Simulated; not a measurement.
# BrPb3Ba2, PBE: a self-consistent calculation at fixed positions

Program: an electronic-structure code (development build), plane waves with its own PAW datasets. The cell is a known structure type with other elements put in, at an estimated volume. It was generated, and needn't be a real material.

## Input

Lengths are in Å, energies in eV and positions fractional. Keys for the starting density, mixing and convergence are left out.

```yaml
crystal:
  lattice:
    - [2.58842, 4.483275, 0.0]
    - [-2.58842, 4.483275, 0.0]
    - [0.0, 0.0, 8.778707]
  atoms:
    - { symbol: Br, position: [0.0, 0.0, 0.5] }
    - { symbol: Pb, position: [0.3333, 0.3334, 0.1455] }
    - { symbol: Pb, position: [0.6667, 0.6666, 0.8545] }
    - { symbol: Pb, position: [0.0, 0.0, 0.0] }
    - { symbol: Ba, position: [0.3333, 0.3334, 0.80057] }
    - { symbol: Ba, position: [0.6667, 0.6666, 0.19943] }
kpoints:
  mp_grid: { grid: [4, 4, 2], shift: [0.0, 0.0, 0.5] }
magnetization:
  spin_polarized: false
scf:
  occupations: { method: fermi_dirac }
  lower_state_search: "off"
hamiltonian:
  pseudopotentials: { kind: paw }
  xc: pbe
basis:
  ecutwfc: 420
```

## Result

- Free energy: -50401.9598 eV per cell, -8400.3266 eV per atom (its zero depends on the PAW datasets)
- Energy extrapolated to zero smearing: -50401.9176 eV per cell
- Valence electrons: 69
- k-points at the start of the run: 10
- Spin: not polarised

Electrons near each atom are the smooth valence density's integral over a sphere (radii in Å: Br 1.40, Pb 1.40, Ba 1.40). The spheres may overlap, only waves up to 11 Å⁻¹ are summed, and the values aren't ionic charges.

| Atom | Electrons |
|---|---|
| Br 1 | 6.00 |
| Pb 2 | 12.26 |
| Pb 3 | 12.26 |
| Pb 4 | 12.14 |
| Ba 5 | 7.56 |
| Ba 6 | 7.56 |

Long-wave Fourier components of the smooth valence density, as its integral over the cell times exp(-iG·r), in electrons:

| h k l | d, Å | Re | Im |
|---|---|---|---|
| 0 0 1 | 8.779 | 27.5 | 0.00 |
| 1 0 0 | 4.483 | -1.01 | 0.00 |
| 1 1 0 | 4.483 | -1.01 | 0.00 |
| 0 1 0 | 4.483 | -1.03 | 0.00 |
| 0 0 2 | 4.389 | 0.62 | 0.00 |
| 1 0 1 | 3.993 | -6.94 | 0.00 |
| 1 0 -1 | 3.993 | 2.34 | 0.00 |
| 1 1 1 | 3.993 | 2.34 | 0.00 |
| 1 1 -1 | 3.993 | -6.94 | 0.00 |
| 0 1 1 | 3.993 | -6.94 | 0.00 |
| 0 1 -1 | 3.993 | 2.33 | 0.00 |
| 1 0 2 | 3.136 | 6.63 | 0.00 |
| 1 0 -2 | 3.136 | 25.1 | 0.00 |
| 1 1 2 | 3.136 | 25.1 | 0.00 |

This state isn't known to be the ground state.
